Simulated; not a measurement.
# La, PBE0: a self-consistent calculation at fixed positions

Program: an electronic-structure code (development build), plane waves with its own PAW datasets. The cell is a known structure type with other elements put in, then strained and with its atoms displaced. It was generated, and needn't be a real material.

## Input

Lengths are in Å, energies in eV and positions fractional. Keys for the starting density, mixing and convergence are left out.

```yaml
crystal:
  lattice:
    - [0.011082, 2.530875, 2.500997]
    - [2.451167, 0.050801, 2.461279]
    - [2.419294, 2.459283, 0.082674]
  atoms:
    - { symbol: La, position: [0.996179, 0.052932, 0.003995] }
kpoints:
  mp_grid: { grid: [4, 4, 4], shift: [0, 0, 0] }
magnetization:
  spin_polarized: false
scf:
  occupations: { method: fermi_dirac }
hamiltonian:
  pseudopotentials: { kind: paw }
  xc: pbe0
basis:
  ecutwfc: 420
```

## Result

The hybrid ran on the mesh above. Its free energy and density were then corrected to a 6×6×6 mesh, by adding the change that a PBE run showed between the two meshes.

- Free energy: -6253.0778 eV per cell, -6253.0778 eV per atom (its zero depends on the PAW datasets)
- Valence electrons: 11
- k-points at the start of the run: 36
- Spin: not polarised

Electrons near each atom are the smooth valence density's integral over a sphere (radii in Å: La 1.40). The spheres may overlap, only waves up to 11 Å⁻¹ are summed, and the values aren't ionic charges.

| Atom | Electrons |
|---|---|
| La 1 | 8.42 |

Long-wave Fourier components of the smooth valence density, as its integral over the cell times exp(-iG·r), in electrons:

| h k l | d, Å | Re | Im |
|---|---|---|---|
| 1 1 1 | 2.880 | 3.43 | -1.19 |
| 1 0 0 | 2.862 | 3.58 | 0.09 |
| 0 1 0 | 2.802 | 3.25 | -1.12 |
| 0 0 1 | 2.753 | 3.32 | -0.08 |
| 1 0 1 | 2.467 | 2.63 | 0.00 |
| 1 1 0 | 2.437 | 2.43 | -0.78 |
| 0 1 1 | 2.429 | 2.37 | -0.89 |
| 2 1 1 | 1.779 | 0.76 | -0.24 |
| 1 -1 0 | 1.739 | 0.64 | 0.24 |
| 1 2 1 | 1.736 | 0.53 | -0.42 |
| 1 1 2 | 1.723 | 0.59 | -0.22 |
| 1 0 -1 | 1.705 | 0.58 | 0.03 |
| 0 1 -1 | 1.692 | 0.52 | -0.16 |
| 2 0 1 | 1.506 | 0.09 | 0.00 |

This state isn't known to be the ground state.
